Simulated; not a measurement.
# Te2Zn2, a composed functional: a self-consistent calculation at fixed positions

Program: an electronic-structure code (development build), plane waves with its own PAW datasets. The cell is strained, with displaced atoms. It was generated, and needn't be a real material.

## Input

Lengths are in Å, energies in eV and positions fractional. Keys for the starting density, mixing and convergence are left out.

```yaml
crystal:
  lattice:
    - [-3.067722, 0.045254, 3.192157]
    - [3.077196, 0.115478, 3.20163]
    - [0.070224, 6.314031, 0.160732]
  atoms:
    - { symbol: Te, position: [0.0455, 0.018408, 0.968324] }
    - { symbol: Te, position: [0.459193, 0.528321, 0.467215] }
    - { symbol: Zn, position: [0.028037, 0.061212, 0.513753] }
    - { symbol: Zn, position: [0.606487, 0.527028, 0.990157] }
kpoints:
  mp_grid: { grid: [4, 4, 3], shift: [0.0, 0.0, 0.5] }
magnetization:
  spin_polarized: false
scf:
  occupations: { method: methfessel_paxton, width: 0.2903 }
  lower_state_search: "off"
hamiltonian:
  pseudopotentials: { kind: paw }
  xc: { exchange: { slater: 0.85, pbe: 0.15 }, correlation: pbe }
basis:
  ecutwfc: 420
```

## Result

- Free energy: -20055.7165 eV per cell, -5013.9291 eV per atom (its zero depends on the PAW datasets)
- Energy extrapolated to zero smearing: -20055.7150 eV per cell
- Valence electrons: 56
- k-points at the start of the run: 26
- Spin: not polarised

Electrons near each atom are the smooth valence density's integral over a sphere (radii in Å: Te 1.40, Zn 1.40). The spheres may overlap, only waves up to 11 Å⁻¹ are summed, and the values aren't ionic charges.

| Atom | Electrons |
|---|---|
| Te 1 | 13.92 |
| Te 2 | 13.93 |
| Zn 3 | 10.82 |
| Zn 4 | 10.78 |

Long-wave Fourier components of the smooth valence density, as the integral over the cell of the density times exp(-iG·r), in electrons:

| h k l | d, Å | Re | Im |
|---|---|---|---|
| 0 0 1 | 6.307 | 0.03 | 1.51 |
| 0 1 0 | 4.433 | -0.47 | -1.30 |
| 1 0 0 | 4.423 | 1.89 | -2.12 |
| 0 1 1 | 3.717 | 4.56 | 6.48 |
| 1 0 1 | 3.654 | 4.17 | 11.6 |
| 1 0 -1 | 3.590 | 4.39 | 2.46 |
| 0 1 -1 | 3.542 | 2.53 | -2.57 |
| 1 1 0 | 3.194 | 31.8 | -14.1 |
| 0 0 2 | 3.153 | 34.7 | 7.18 |
| 1 -1 0 | 3.072 | 33.7 | 0.06 |
| 1 1 1 | 2.909 | -0.51 | -5.14 |
| 1 1 -1 | 2.793 | -3.62 | -6.45 |
| 1 -1 -1 | 2.786 | -1.25 | -11.7 |
| 1 -1 1 | 2.738 | 0.99 | -9.17 |

This state isn't known to be the ground state.
